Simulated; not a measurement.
# PbBiCa3, r2SCAN with spin-orbit coupling: a self-consistent calculation at fixed positions

Program: an electronic-structure code (development build), plane waves with its own PAW datasets. The cell is a known structure type with other elements put in, at an estimated volume. It was generated, and needn't be a real material.

## Input

Lengths are in Å, energies in eV and positions fractional. Keys for the starting density, mixing and convergence are left out.

```yaml
crystal:
  lattice:
    - [5.277544, 0.0, 0.0]
    - [0.0, 5.277544, 0.0]
    - [0.0, 0.0, 5.277544]
  atoms:
    - { symbol: Pb, position: [0.5, 0.5, 0.5] }
    - { symbol: Bi, position: [0.0, 0.0, 0.0] }
    - { symbol: Ca, position: [0.0, 0.5, 0.5] }
    - { symbol: Ca, position: [0.5, 0.0, 0.5] }
    - { symbol: Ca, position: [0.5, 0.5, 0.0] }
kpoints:
  mp_grid: { grid: [4, 4, 4], shift: [0.5, 0.5, 0.5] }
magnetization:
  noncollinear: true
  spin_orbit: true
scf:
  occupations: { method: fermi_dirac }
hamiltonian:
  pseudopotentials: { kind: paw_fr }
  xc: r2scan
basis:
  ecutwfc: 500
```

## Result

- Free energy: -29728.4012 eV per cell, -5945.6802 eV per atom (its zero depends on the PAW datasets)
- Energy extrapolated to zero smearing: -29728.3637 eV per cell
- Valence electrons: 59
- k-points at the start of the run: 4
- Spin: spinor wavefunctions, with every site's spin moment under 0.01 μB

Electrons near each atom are the smooth valence density's integral over a sphere (radii in Å: Pb 1.40, Bi 1.40, Ca 1.40). The spheres may overlap, only waves up to 11 Å⁻¹ are summed, and the values aren't ionic charges.

| Atom | Electrons |
|---|---|
| Pb 1 | 12.80 |
| Bi 2 | 12.90 |
| Ca 3 | 8.63 |
| Ca 4 | 8.63 |
| Ca 5 | 8.63 |

Long-wave Fourier components of the smooth valence density, as its integral over the cell times exp(-iG·r), in electrons:

| h k l | d, Å | Re | Im |
|---|---|---|---|
| 0 0 1 | 5.277 | -7.24 | 0.00 |
| 0 1 0 | 5.277 | -7.24 | 0.00 |
| 1 0 0 | 5.277 | -7.24 | 0.00 |
| 0 1 1 | 3.732 | 12.6 | 0.00 |
| 0 1 -1 | 3.732 | 12.6 | 0.00 |
| 1 0 1 | 3.732 | 12.6 | 0.00 |
| 1 0 -1 | 3.732 | 12.6 | 0.00 |
| 1 1 0 | 3.732 | 12.6 | 0.00 |
| 1 -1 0 | 3.732 | 12.6 | 0.00 |
| 1 1 1 | 3.047 | 17.4 | 0.00 |
| 1 1 -1 | 3.047 | 17.4 | 0.00 |
| 1 -1 1 | 3.047 | 17.4 | 0.00 |
| 1 -1 -1 | 3.047 | 17.4 | 0.00 |
| 0 0 2 | 2.639 | 28.1 | 0.00 |

This state isn't known to be the ground state.
